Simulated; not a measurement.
# NaNbO3, a composed functional: a self-consistent calculation at fixed positions

Program: an electronic-structure code (development build), plane waves with its own PAW datasets. The cell is strained, with displaced atoms. It was generated, and needn't be a real material.

## Input

Lengths are in Å, energies in eV and positions fractional. Keys for the starting density, mixing and convergence are left out.

```yaml
crystal:
  lattice:
    - [3.711309, 0.017556, 0.060676]
    - [0.017556, 3.804037, 0.044044]
    - [0.060676, 0.044044, 3.800461]
  atoms:
    - { symbol: Na, position: [0.009237, 0.001271, 0.992742] }
    - { symbol: Nb, position: [0.496943, 0.499401, 0.503579] }
    - { symbol: O, position: [0.506084, 0.497818, 0.997106] }
    - { symbol: O, position: [0.002425, 0.488387, 0.493778] }
    - { symbol: O, position: [0.493932, 0.999773, 0.497841] }
kpoints:
  mp_grid: { grid: [5, 5, 5], shift: [0.5, 0.5, 0.5] }
magnetization:
  spin_polarized: false
scf:
  occupations: { method: fermi_dirac }
  lower_state_search: "off"
hamiltonian:
  pseudopotentials: { kind: paw }
  xc: { exchange: pbe, correlation: lda }
basis:
  ecutwfc: 420
```

## Result

- Free energy: -7825.8354 eV per cell, -1565.1671 eV per atom (its zero depends on the PAW datasets)
- Energy extrapolated to zero smearing: -7825.8354 eV per cell
- Valence electrons: 40
- k-points at the start of the run: 63
- Spin: not polarised

Electrons near each atom are the smooth valence density's integral over a sphere (radii in Å: Na 1.40, Nb 1.40, O 0.95). The spheres may overlap, only waves up to 11 Å⁻¹ are summed, and the values aren't ionic charges.

| Atom | Electrons |
|---|---|
| Na 1 | 8.30 |
| Nb 2 | 12.99 |
| O 3 | 5.92 |
| O 4 | 5.97 |
| O 5 | 5.92 |

Long-wave Fourier components of the smooth valence density, as the integral over the cell of the density times exp(-iG·r), in electrons:

| h k l | d, Å | Re | Im |
|---|---|---|---|
| 0 1 0 | 3.803 | -6.09 | -0.53 |
| 0 0 1 | 3.798 | -6.10 | 0.34 |
| 1 0 0 | 3.710 | -5.98 | -0.66 |
| 0 1 1 | 2.719 | 8.02 | 0.40 |
| 1 0 1 | 2.698 | 7.99 | 0.10 |
| 1 1 0 | 2.667 | 7.91 | -0.80 |
| 0 1 -1 | 2.657 | 7.89 | 0.03 |
| 1 -1 0 | 2.644 | 7.87 | -0.22 |
| 1 0 -1 | 2.612 | 7.76 | 0.16 |
| 1 1 1 | 2.224 | 11.8 | 0.39 |
| 1 -1 1 | 2.177 | 11.6 | -0.11 |
| 1 -1 -1 | 2.163 | 11.5 | -1.31 |
| 1 1 -1 | 2.144 | 11.5 | -0.82 |
| 0 2 0 | 1.902 | 17.2 | 0.46 |

This state isn't known to be the ground state.
